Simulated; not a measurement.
# Nb2Cu4Se7K2, PBE: a self-consistent calculation at fixed positions

Program: an electronic-structure code (development build), plane waves with its own PAW datasets. The cell is a crystal's, with a point defect. It was generated, and needn't be a real material.

## Input

Lengths are in Å, energies in eV and positions fractional. Keys for the starting density, mixing and convergence are left out.

```yaml
crystal:
  lattice:
    - [-7.472037, -0.164075, 0.037459]
    - [-0.027748, -0.129471, 5.663092]
    - [0.18777, 9.124261, 2.616741]
  atoms:
    - { symbol: Nb, position: [0.73909, 0.38599, 0.222733] }
    - { symbol: Nb, position: [0.258171, 0.60621, 0.782643] }
    - { symbol: Cu, position: [0.997959, 0.460411, 0.990843] }
    - { symbol: Cu, position: [0.501042, 0.449642, 0.984142] }
    - { symbol: Se, position: [0.746325, 0.752952, 0.016165] }
    - { symbol: K, position: [0.738368, 0.918835, 0.651393] }
    - { symbol: K, position: [0.238527, 0.570177, 0.371418] }
    - { symbol: Se, position: [0.766493, 0.531674, 0.415159] }
    - { symbol: Se, position: [0.249719, 0.964351, 0.575034] }
    - { symbol: Cu, position: [0.738767, 0.903345, 0.216963] }
    - { symbol: Cu, position: [0.256868, 0.126831, 0.791421] }
    - { symbol: Se, position: [0.005848, 0.153018, 0.216134] }
    - { symbol: Se, position: [0.989391, 0.354161, 0.773265] }
    - { symbol: Se, position: [0.498984, 0.156594, 0.242285] }
    - { symbol: Se, position: [0.485257, 0.371946, 0.773425] }
kpoints:
  mp_grid: { grid: [3, 4, 2], shift: [0.5, 0.5, 0.0] }
magnetization:
  spin_polarized: false
scf:
  occupations: { method: fermi_dirac }
  lower_state_search: "off"
hamiltonian:
  pseudopotentials: { kind: paw }
  xc: pbe
basis:
  ecutwfc: 420
```

## Result

- Free energy: -76969.9138 eV per cell, -5131.3276 eV per atom (its zero depends on the PAW datasets)
- Energy extrapolated to zero smearing: -76969.8848 eV per cell
- Valence electrons: 232
- k-points at the start of the run: 12
- Spin: not polarised

Electrons near each atom are the smooth valence density's integral over a sphere (radii in Å: Nb 1.40, Cu 1.40, Se 1.40, K 1.40). The spheres may overlap, only waves up to 11 Å⁻¹ are summed, and the values aren't ionic charges.

| Atom | Electrons |
|---|---|
| Nb 1 | 12.01 |
| Nb 2 | 11.71 |
| Cu 3 | 18.60 |
| Cu 4 | 18.76 |
| Se 5 | 15.21 |
| K 6 | 7.79 |
| K 7 | 7.79 |
| Se 8 | 15.34 |
| Se 9 | 15.09 |
| Cu 10 | 18.84 |
| Cu 11 | 18.78 |
| Se 12 | 15.18 |
| Se 13 | 15.18 |
| Se 14 | 15.35 |
| Se 15 | 15.72 |

Long-wave Fourier components of the smooth valence density, as its integral over the cell times exp(-iG·r), in electrons:

| h k l | d, Å | Re | Im |
|---|---|---|---|
| 0 0 1 | 9.175 | 36.0 | 1.01 |
| 1 0 0 | 7.466 | -2.12 | 14.0 |
| 1 0 -1 | 5.919 | -58.8 | 15.7 |
| 1 0 1 | 5.671 | 58.3 | 13.0 |
| 0 1 0 | 5.478 | -25.5 | -30.5 |
| 0 1 1 | 5.339 | -21.6 | -27.8 |
| 0 0 2 | 4.588 | -40.5 | 6.88 |
| 1 1 0 | 4.462 | -25.0 | -11.9 |
| 1 -1 0 | 4.373 | 21.4 | -12.0 |
| 1 -1 -1 | 4.353 | 11.2 | 11.1 |
| 1 1 1 | 4.333 | -3.88 | 13.6 |
| 0 1 -1 | 4.252 | -36.9 | 3.84 |
| 0 1 2 | 4.062 | -27.9 | 0.56 |
| 1 0 -2 | 3.987 | -9.56 | 12.5 |

This state isn't known to be the ground state.
